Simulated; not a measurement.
# LaRbO2, a composed functional: a self-consistent calculation at fixed positions

Program: an electronic-structure code (development build), plane waves with its own PAW datasets. The cell is strained, with displaced atoms. It was generated, and needn't be a real material.

## Input

Lengths are in Å, energies in eV and positions fractional. Keys for the starting density, mixing and convergence are left out.

```yaml
crystal:
  lattice:
    - [3.589045, -0.014499, -0.006648]
    - [-1.807079, 3.167043, 0.040332]
    - [-0.00327, -2.031703, 6.483785]
  atoms:
    - { symbol: La, position: [0.458702, 0.979271, 0.498645] }
    - { symbol: Rb, position: [0.009582, 0.002288, 0.987015] }
    - { symbol: O, position: [0.220574, 0.445865, 0.6567] }
    - { symbol: O, position: [0.810541, 0.528109, 0.33939] }
kpoints:
  mp_grid: { grid: [6, 6, 3], shift: [0.5, 0.5, 0.0] }
magnetization:
  spin_polarized: false
scf:
  occupations: { method: cold, width: 0.1655 }
  lower_state_search: "off"
hamiltonian:
  pseudopotentials: { kind: paw }
  xc:
    exchange: { pbe: { weight: 1.0, kappa: 0.683, mu: 0.1263 } }
    correlation: pbesol
basis:
  ecutwfc: 420
```

## Result

- Free energy: -10507.5839 eV per cell, -2626.8960 eV per atom (its zero depends on the PAW datasets)
- Energy extrapolated to zero smearing: -10507.5839 eV per cell
- Valence electrons: 32
- k-points at the start of the run: 54
- Spin: not polarised

Electrons near each atom are the smooth valence density's integral over a sphere (radii in Å: La 1.40, Rb 1.40, O 0.95). The spheres may overlap, only waves up to 11 Å⁻¹ are summed, and the values aren't ionic charges.

| Atom | Electrons |
|---|---|
| La 1 | 8.62 |
| Rb 2 | 7.49 |
| O 3 | 5.68 |
| O 4 | 5.69 |

Long-wave Fourier components of the smooth valence density, as the integral over the cell of the density times exp(-iG·r), in electrons:

| h k l | d, Å | Re | Im |
|---|---|---|---|
| 0 0 1 | 6.507 | -7.69 | 0.45 |
| 0 0 2 | 3.254 | 5.15 | 0.71 |
| 0 1 -1 | 3.107 | 2.94 | -0.73 |
| 1 -1 0 | 3.099 | -0.17 | -0.71 |
| 1 0 0 | 3.075 | 2.76 | -1.61 |
| 0 1 0 | 3.026 | -0.54 | -0.25 |
| 1 -1 1 | 2.969 | 0.68 | 1.95 |
| 1 0 -1 | 2.956 | -0.70 | 1.37 |
| 1 -1 -1 | 2.653 | 13.8 | -1.42 |
| 1 0 1 | 2.633 | 12.0 | 0.44 |
| 0 1 -2 | 2.624 | 11.8 | 0.06 |
| 0 1 1 | 2.484 | 6.00 | 0.35 |
| 1 -1 2 | 2.426 | 7.20 | -1.12 |
| 1 0 -2 | 2.423 | 6.00 | -1.99 |

This state isn't known to be the ground state.
